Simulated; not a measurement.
# CuN2Ag, a composed functional: a self-consistent calculation at fixed positions

Program: an electronic-structure code (development build), plane waves with its own PAW datasets. The cell is a known structure type with other elements put in, at an estimated volume. It was generated, and needn't be a real material.

## Input

Lengths are in Å, energies in eV and positions fractional. Keys for the starting density, mixing and convergence are left out.

```yaml
crystal:
  lattice:
    - [3.02351017, 0.0, 0.0]
    - [-1.51175509, 2.61844104, 0.0]
    - [0.0, -1.7456237, 6.24960082]
  atoms:
    - { symbol: Cu, position: [0.5, 0.0, 0.5] }
    - { symbol: "N", position: [0.1119, 0.2238, 0.3357] }
    - { symbol: "N", position: [0.8881, 0.7762, 0.6643] }
    - { symbol: Ag, position: [0.0, 0.0, 0.0] }
kpoints:
  mp_grid: { grid: [7, 7, 3], shift: [0.0, 0.0, 0.0] }
magnetization:
  spin_polarized: false
scf:
  occupations: { method: fermi_dirac }
  lower_state_search: "off"
hamiltonian:
  pseudopotentials: { kind: paw }
  xc: { exchange: slater, correlation: lda }
basis:
  ecutwfc: 420
```

## Result

- Free energy: -14757.0235 eV per cell, -3689.2559 eV per atom (its zero depends on the PAW datasets)
- Energy extrapolated to zero smearing: -14757.0025 eV per cell
- Valence electrons: 48
- k-points at the start of the run: 44
- Spin: not polarised

Electrons near each atom are the smooth valence density's integral over a sphere (radii in Å: Cu 1.40, N 1.02, Ag 1.40). The spheres may overlap, only waves up to 11 Å⁻¹ are summed, and the values aren't ionic charges.

| Atom | Electrons |
|---|---|
| Cu 1 | 19.34 |
| N 2 | 4.59 |
| N 3 | 4.59 |
| Ag 4 | 18.18 |

Long-wave Fourier components of the smooth valence density, as its integral over the cell times exp(-iG·r), in electrons:

| h k l | d, Å | Re | Im |
|---|---|---|---|
| 0 0 1 | 6.250 | -5.23 | 0.00 |
| 0 0 2 | 3.125 | 24.3 | 0.00 |
| 0 1 -1 | 2.593 | 2.11 | 0.00 |
| 1 -1 0 | 2.593 | 2.12 | 0.00 |
| 1 0 0 | 2.593 | 2.12 | 0.00 |
| 0 1 0 | 2.522 | 25.0 | 0.00 |
| 1 -1 1 | 2.522 | 25.0 | 0.00 |
| 1 0 -1 | 2.522 | 25.0 | 0.00 |
| 0 1 -2 | 2.286 | 17.6 | 0.00 |
| 1 -1 -1 | 2.286 | 17.6 | 0.00 |
| 1 0 1 | 2.286 | 17.6 | 0.00 |
| 0 1 1 | 2.147 | -6.86 | 0.00 |
| 1 -1 2 | 2.147 | -6.86 | 0.00 |
| 1 0 -2 | 2.147 | -6.86 | 0.00 |

This state isn't known to be the ground state.
